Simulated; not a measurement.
# ZrF6Cs2, a composed functional: a self-consistent calculation at fixed positions

Program: an electronic-structure code (development build), plane waves with its own PAW datasets. The cell is disordered. It was generated, and needn't be a real material.

## Input

Lengths are in Å, energies in eV and positions fractional. Keys for the starting density, mixing and convergence are left out.

```yaml
crystal:
  lattice:
    - [5.38681, -0.680792, -0.06678]
    - [0.203934, 6.280141, -0.098926]
    - [0.299774, 0.869972, 5.327316]
  atoms:
    - { symbol: Zr, position: [0.129456, 0.190895, 0.580314] }
    - { symbol: F, position: [0.113676, 0.505397, 0.035323] }
    - { symbol: F, position: [0.178852, 0.85999, 0.338361] }
    - { symbol: F, position: [0.071997, 0.540463, 0.724464] }
    - { symbol: F, position: [0.279031, 0.537843, 0.284196] }
    - { symbol: F, position: [0.990735, 0.528996, 0.387858] }
    - { symbol: F, position: [0.860274, 0.986475, 0.900988] }
    - { symbol: Cs, position: [0.638289, 0.280137, 0.146178] }
    - { symbol: Cs, position: [0.60936, 0.734419, 0.587086] }
kpoints:
  mp_grid: { grid: [4, 3, 4], shift: [0.5, 0.5, 0.0] }
magnetization:
  spin_polarized: false
scf:
  occupations: { method: methfessel_paxton, width: 0.2761 }
  lower_state_search: "off"
hamiltonian:
  pseudopotentials: { kind: paw }
  xc: { exchange: r2scan, correlation: pbe }
basis:
  ecutwfc: 500
```

## Result

- Free energy: -20416.5961 eV per cell, -2268.5107 eV per atom (its zero depends on the PAW datasets)
- Energy extrapolated to zero smearing: -20416.5963 eV per cell
- Valence electrons: 72
- k-points at the start of the run: 24
- Spin: not polarised

Electrons near each atom are the smooth valence density's integral over a sphere (radii in Å: Zr 1.40, F 0.96, Cs 1.40). The spheres may overlap, only waves up to 11 Å⁻¹ are summed, and the values aren't ionic charges.

| Atom | Electrons |
|---|---|
| Zr 1 | 9.54 |
| F 2 | 6.62 |
| F 3 | 6.65 |
| F 4 | 6.64 |
| F 5 | 6.76 |
| F 6 | 6.77 |
| F 7 | 6.69 |
| Cs 8 | 6.73 |
| Cs 9 | 6.73 |

Long-wave Fourier components of the smooth valence density, as its integral over the cell times exp(-iG·r), in electrons:

| h k l | d, Å | Re | Im |
|---|---|---|---|
| 0 1 0 | 6.186 | -13.6 | 1.73 |
| 1 0 0 | 5.403 | 20.6 | -11.9 |
| 0 0 1 | 5.344 | -8.69 | -4.77 |
| 0 1 1 | 4.382 | 2.85 | 3.27 |
| 1 -1 0 | 4.281 | -7.87 | 11.1 |
| 1 1 0 | 3.886 | -4.65 | 9.86 |
| 1 0 1 | 3.872 | -9.74 | 12.9 |
| 0 1 -1 | 3.774 | -0.60 | -10.6 |
| 1 0 -1 | 3.731 | 5.31 | 4.17 |
| 1 -1 -1 | 3.470 | 4.07 | -7.21 |
| 1 1 1 | 3.341 | 10.6 | 5.08 |
| 1 -1 1 | 3.226 | -10.0 | 12.9 |
| 0 2 0 | 3.093 | 14.3 | -4.56 |
| 1 1 -1 | 2.977 | 1.82 | 22.3 |

This state isn't known to be the ground state.
